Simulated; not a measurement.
# SnC4O4, r2SCAN: a self-consistent calculation at fixed positions

Program: an electronic-structure code (development build), plane waves with its own PAW datasets. The system is an isolated atom, molecule or cluster in a periodic box.

## Input

Lengths are in Å, energies in eV and positions fractional. Keys for the starting density, mixing and convergence are left out.

```yaml
crystal:
  lattice:
    - [15.276705, 0.0, 0.0]
    - [0.0, 15.276705, 0.0]
    - [0.0, 0.0, 15.276705]
  atoms:
    - { symbol: Sn, position: [0.5, 0.5, 0.5] }
    - { symbol: C, position: [0.578359424, 0.578359424, 0.578359424] }
    - { symbol: O, position: [0.621821206, 0.621821206, 0.621821206] }
    - { symbol: C, position: [0.578359424, 0.421640576, 0.421640576] }
    - { symbol: O, position: [0.621821206, 0.378178794, 0.378178794] }
    - { symbol: C, position: [0.421640576, 0.578359424, 0.421640576] }
    - { symbol: O, position: [0.378178794, 0.621821206, 0.378178794] }
    - { symbol: C, position: [0.421640576, 0.421640576, 0.578359424] }
    - { symbol: O, position: [0.378178794, 0.378178794, 0.621821206] }
kpoints:
  mp_grid: { grid: [1, 1, 1], shift: [0.0, 0.0, 0.0] }
magnetization:
  spin_polarized: false
scf:
  occupations: { method: fermi_dirac }
  lower_state_search: "off"
hamiltonian:
  pseudopotentials: { kind: paw }
  xc: r2scan
basis:
  ecutwfc: 500
```

## Result

- Free energy: -9304.5539 eV per cell, -1033.8393 eV per atom (its zero depends on the PAW datasets)
- Energy extrapolated to zero smearing: -9304.3620 eV per cell
- Valence electrons: 54
- k-points at the start of the run: 1
- Spin: not polarised

Electrons near each atom are the smooth valence density's integral over a sphere (radii in Å: Sn 1.40, C 1.06, O 0.95). The spheres may overlap, only waves up to 11 Å⁻¹ are summed, and the values aren't ionic charges.

| Atom | Electrons |
|---|---|
| Sn 1 | 12.63 |
| C 2 | 4.85 |
| O 3 | 5.98 |
| C 4 | 4.85 |
| O 5 | 5.98 |
| C 6 | 4.85 |
| O 7 | 5.98 |
| C 8 | 4.85 |
| O 9 | 5.98 |

Long-wave Fourier components of the smooth valence density, as its integral over the cell times exp(-iG·r), in electrons:

| h k l | d, Å | Re | Im |
|---|---|---|---|
| 0 0 1 | 15.277 | -44.4 | 0.00 |
| 0 1 0 | 15.277 | -44.4 | 0.00 |
| 1 0 0 | 15.277 | -44.4 | 0.00 |
| 0 1 1 | 10.802 | 37.1 | 0.00 |
| 0 1 -1 | 10.802 | 37.1 | 0.00 |
| 1 0 1 | 10.802 | 37.1 | 0.00 |
| 1 0 -1 | 10.802 | 37.1 | 0.00 |
| 1 1 0 | 10.802 | 37.1 | 0.00 |
| 1 -1 0 | 10.802 | 37.1 | 0.00 |
| 1 1 1 | 8.820 | -31.6 | -9.35 |
| 1 1 -1 | 8.820 | -31.6 | 9.35 |
| 1 -1 1 | 8.820 | -31.6 | 9.35 |
| 1 -1 -1 | 8.820 | -31.6 | -9.35 |
| 0 0 2 | 7.638 | 21.3 | 0.00 |

This state isn't known to be the ground state.
